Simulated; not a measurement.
# Si4La2, PBE: a self-consistent calculation at fixed positions

Program: an electronic-structure code (development build), plane waves with its own PAW datasets. The cell is strained, with displaced atoms. It was generated, and needn't be a real material.

## Input

Lengths are in Å, energies in eV and positions fractional. Keys for the starting density, mixing and convergence are left out.

```yaml
crystal:
  lattice:
    - [-0.054469, 3.862095, 0.010034]
    - [4.241205, -0.054469, -0.091959]
    - [2.241049, 1.887699, -6.892691]
  atoms:
    - { symbol: Si, position: [0.388917, 0.43471, 0.154083] }
    - { symbol: Si, position: [0.174604, 0.641398, 0.685184] }
    - { symbol: Si, position: [0.32292, 0.860729, 0.309979] }
    - { symbol: Si, position: [0.591702, 0.600554, 0.830292] }
    - { symbol: La, position: [0.986978, 0.00068, 0.993203] }
    - { symbol: La, position: [0.722247, 0.270649, 0.518503] }
kpoints:
  mp_grid: { grid: [5, 5, 3], shift: [0.5, 0.5, 0.0] }
magnetization:
  spin_polarized: false
scf:
  occupations: { method: fermi_dirac, width: 0.0106 }
  lower_state_search: "off"
hamiltonian:
  pseudopotentials: { kind: paw }
  xc: pbe
basis:
  ecutwfc: 420
```

## Result

- Free energy: -15045.7501 eV per cell, -2507.6250 eV per atom (its zero depends on the PAW datasets)
- Energy extrapolated to zero smearing: -15045.7498 eV per cell
- Valence electrons: 38
- k-points at the start of the run: 38
- Spin: not polarised

Electrons near each atom are the smooth valence density's integral over a sphere (radii in Å: Si 1.40, La 1.40). The spheres may overlap, only waves up to 11 Å⁻¹ are summed, and the values aren't ionic charges.

| Atom | Electrons |
|---|---|
| Si 1 | 3.74 |
| Si 2 | 3.91 |
| Si 3 | 3.58 |
| Si 4 | 4.07 |
| La 5 | 8.48 |
| La 6 | 8.39 |

Long-wave Fourier components of the smooth valence density, as its integral over the cell times exp(-iG·r), in electrons:

| h k l | d, Å | Re | Im |
|---|---|---|---|
| 0 0 1 | 6.847 | 0.99 | 1.53 |
| 0 1 1 | 4.098 | 4.14 | 2.81 |
| 0 1 0 | 3.999 | 1.84 | -2.53 |
| 1 0 0 | 3.720 | 1.77 | 2.58 |
| 1 0 1 | 3.712 | 2.53 | -2.55 |
| 0 0 2 | 3.423 | 6.16 | -0.94 |
| 0 1 2 | 3.174 | 2.68 | -4.03 |
| 0 1 -1 | 3.041 | 4.10 | 4.64 |
| 1 0 -1 | 2.954 | 5.13 | -3.71 |
| 1 0 2 | 2.942 | 3.60 | 5.12 |
| 1 -1 0 | 2.893 | 0.21 | -0.46 |
| 1 1 1 | 2.817 | 0.01 | 0.65 |
| 1 -1 -1 | 2.696 | 7.78 | 1.54 |
| 1 -1 1 | 2.634 | 7.12 | 1.18 |

This state isn't known to be the ground state.
